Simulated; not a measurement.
# Cu4Ce2, a composed functional: a self-consistent calculation at fixed positions

Program: an electronic-structure code (development build), plane waves with its own PAW datasets. The cell is strained, with displaced atoms. It was generated, and needn't be a real material.

## Input

Lengths are in Å, energies in eV and positions fractional. Keys for the starting density, mixing and convergence are left out.

```yaml
crystal:
  lattice:
    - [-2.213648, 3.580471, 3.805903]
    - [4.412516, -0.007838, -0.001355]
    - [2.201175, 3.525887, -3.762194]
  atoms:
    - { symbol: Cu, position: [0.216414, 0.170809, 0.894973] }
    - { symbol: Cu, position: [0.613911, 0.170642, 0.286915] }
    - { symbol: Cu, position: [0.785538, 0.828842, 0.118038] }
    - { symbol: Cu, position: [0.39107, 0.838718, 0.725318] }
    - { symbol: Ce, position: [0.799165, 0.542307, 0.704369] }
    - { symbol: Ce, position: [0.193418, 0.452998, 0.2879] }
kpoints:
  mp_grid: { grid: [4, 5, 4], shift: [0.5, 0.0, 0.5] }
magnetization:
  spin_polarized: false
scf:
  occupations: { method: fermi_dirac }
  lower_state_search: "off"
hamiltonian:
  pseudopotentials: { kind: paw }
  xc:
    exchange: { pbe: { weight: 1.0, kappa: 1.012, mu: 0.2727 } }
    correlation: { pbe: { weight: 1.0, beta: 0.0432 } }
basis:
  ecutwfc: 420
```

## Result

- Free energy: -39921.3449 eV per cell, -6653.5575 eV per atom (its zero depends on the PAW datasets)
- Energy extrapolated to zero smearing: -39921.0920 eV per cell
- Valence electrons: 100
- k-points at the start of the run: 40
- Spin: not polarised

Electrons near each atom are the smooth valence density's integral over a sphere (radii in Å: Cu 1.40, Ce 1.40). The spheres may overlap, only waves up to 11 Å⁻¹ are summed, and the values aren't ionic charges.

| Atom | Electrons |
|---|---|
| Cu 1 | 18.55 |
| Cu 2 | 18.54 |
| Cu 3 | 18.56 |
| Cu 4 | 18.53 |
| Ce 5 | 9.39 |
| Ce 6 | 9.40 |

Long-wave Fourier components of the smooth valence density, as the integral over the cell of the density times exp(-iG·r), in electrons:

| h k l | d, Å | Re | Im |
|---|---|---|---|
| 1 0 0 | 5.212 | -13.5 | 0.50 |
| 0 0 1 | 5.148 | 15.4 | -0.93 |
| 1 -1 -1 | 3.813 | 22.0 | 1.65 |
| 0 1 0 | 3.811 | 19.1 | -0.64 |
| 1 0 -1 | 3.783 | -19.8 | -0.88 |
| 1 -1 0 | 3.755 | -0.04 | -0.64 |
| 0 1 1 | 3.743 | -0.62 | 0.85 |
| 1 0 1 | 3.553 | 37.5 | -3.07 |
| 2 -1 -1 | 2.674 | -18.9 | -0.40 |
| 1 1 0 | 2.669 | -20.2 | -0.27 |
| 0 1 -1 | 2.656 | 18.7 | -0.09 |
| 1 -1 -2 | 2.653 | 21.2 | 1.47 |
| 2 -1 0 | 2.611 | 30.3 | 0.18 |
| 2 0 0 | 2.606 | -25.6 | -0.10 |

This state isn't known to be the ground state. Spin polarisation was switched off, and a magnetic state may lie much lower.
